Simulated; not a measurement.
# Er4Pd2O8, a composed functional: a self-consistent calculation at fixed positions

Program: an electronic-structure code (development build), plane waves with its own PAW datasets. The cell is a known structure type with other elements put in, then strained and with its atoms displaced. It was generated, and needn't be a real material.

## Input

Lengths are in Å, energies in eV and positions fractional. Keys for the starting density, mixing and convergence are left out.

```yaml
crystal:
  lattice:
    - [0.031721, 7.763803, 0.023783]
    - [4.060829, 0.015861, 0.009558]
    - [2.00761, -1.951525, -5.813711]
  atoms:
    - { symbol: Er, position: [0.323684, 0.339501, 0.303362], spin: 3.0 }
    - { symbol: Er, position: [0.820989, 0.371537, 0.320963], spin: 3.0 }
    - { symbol: Er, position: [0.189882, 0.660035, 0.673272], spin: 3.0 }
    - { symbol: Er, position: [0.680959, 0.656261, 0.709661], spin: 3.0 }
    - { symbol: Pd, position: [0.018247, 0.087745, 0.973224], spin: 1.0 }
    - { symbol: Pd, position: [0.467741, 0.016321, 0.942743], spin: 1.0 }
    - { symbol: O, position: [0.251107, 0.962478, 0.092042] }
    - { symbol: O, position: [0.756936, 0.026127, 0.975951] }
    - { symbol: O, position: [0.005645, 0.452989, 0.027703] }
    - { symbol: O, position: [0.492686, 0.493463, 0.984279] }
    - { symbol: O, position: [0.628318, 0.292193, 0.49567] }
    - { symbol: O, position: [0.098565, 0.214078, 0.480731] }
    - { symbol: O, position: [0.871569, 0.753117, 0.473402] }
    - { symbol: O, position: [0.377034, 0.764977, 0.51024] }
kpoints:
  mp_grid: { grid: [3, 5, 3], shift: [0.5, 0.0, 0.5] }
magnetization:
  spin_polarized: true
scf:
  occupations: { method: gaussian, width: 0.1704 }
hamiltonian:
  pseudopotentials: { kind: paw }
  xc:
    exchange: { pbe: { weight: 1.0, kappa: 1.222, mu: 0.1485 } }
    correlation: pbesol
basis:
  ecutwfc: 420
```

## Result

- Free energy: -66421.6722 eV per cell, -4744.4052 eV per atom (its zero depends on the PAW datasets)
- Energy extrapolated to zero smearing: -66421.6444 eV per cell
- Valence electrons: 172
- k-points at the start of the run: 23
- Spin: collinear
- Total spin moment of the cell: about 12.0 μB

Electrons near each atom are the smooth valence density's integral over a sphere (radii in Å: Er 1.40, Pd 1.40, O 0.95). The spheres may overlap, only waves up to 11 Å⁻¹ are summed, and the values aren't ionic charges. The spin moments are the program's own, from other spheres that don't overlap.

| Atom | Electrons | Spin moment, μB |
|---|---|---|
| Er 1 | 19.97 | 2.79 |
| Er 2 | 20.23 | 2.87 |
| Er 3 | 20.16 | 2.77 |
| Er 4 | 19.89 | 2.80 |
| Pd 5 | 18.79 | 0.05 |
| Pd 6 | 17.43 | 0.03 |
| O 7 | 5.79 | 0.04 |
| O 8 | 5.59 | 0.04 |
| O 9 | 5.90 | 0.04 |
| O 10 | 5.64 | 0.03 |
| O 11 | 5.71 | 0.08 |
| O 12 | 5.72 | 0.07 |
| O 13 | 5.70 | 0.10 |
| O 14 | 5.75 | 0.08 |

Long-wave Fourier components of the smooth valence density, as its integral over the cell times exp(-iG·r), in electrons:

| h k l | d, Å | Re | Im |
|---|---|---|---|
| 1 0 0 | 7.350 | -0.38 | -4.96 |
| 0 0 1 | 5.812 | 0.74 | 4.32 |
| 1 0 -1 | 5.502 | 1.97 | 3.39 |
| 1 0 1 | 3.978 | -4.42 | -8.63 |
| 0 1 0 | 3.839 | -12.9 | -7.79 |
| 0 1 1 | 3.828 | -10.5 | -3.23 |
| 2 0 -1 | 3.689 | -4.57 | -4.82 |
| 2 0 0 | 3.675 | -15.8 | 5.26 |
| 1 1 0 | 3.571 | -0.06 | -14.7 |
| 1 -1 -1 | 3.544 | 8.68 | 7.93 |
| 1 1 1 | 3.263 | -4.12 | -4.98 |
| 1 -1 0 | 3.257 | -0.29 | -0.67 |
| 1 0 -2 | 3.061 | 17.3 | 2.51 |
| 0 0 2 | 2.906 | 10.0 | 11.2 |

This state isn't known to be the ground state. An open f shell has many self-consistent states, and a run often ends in a higher one.
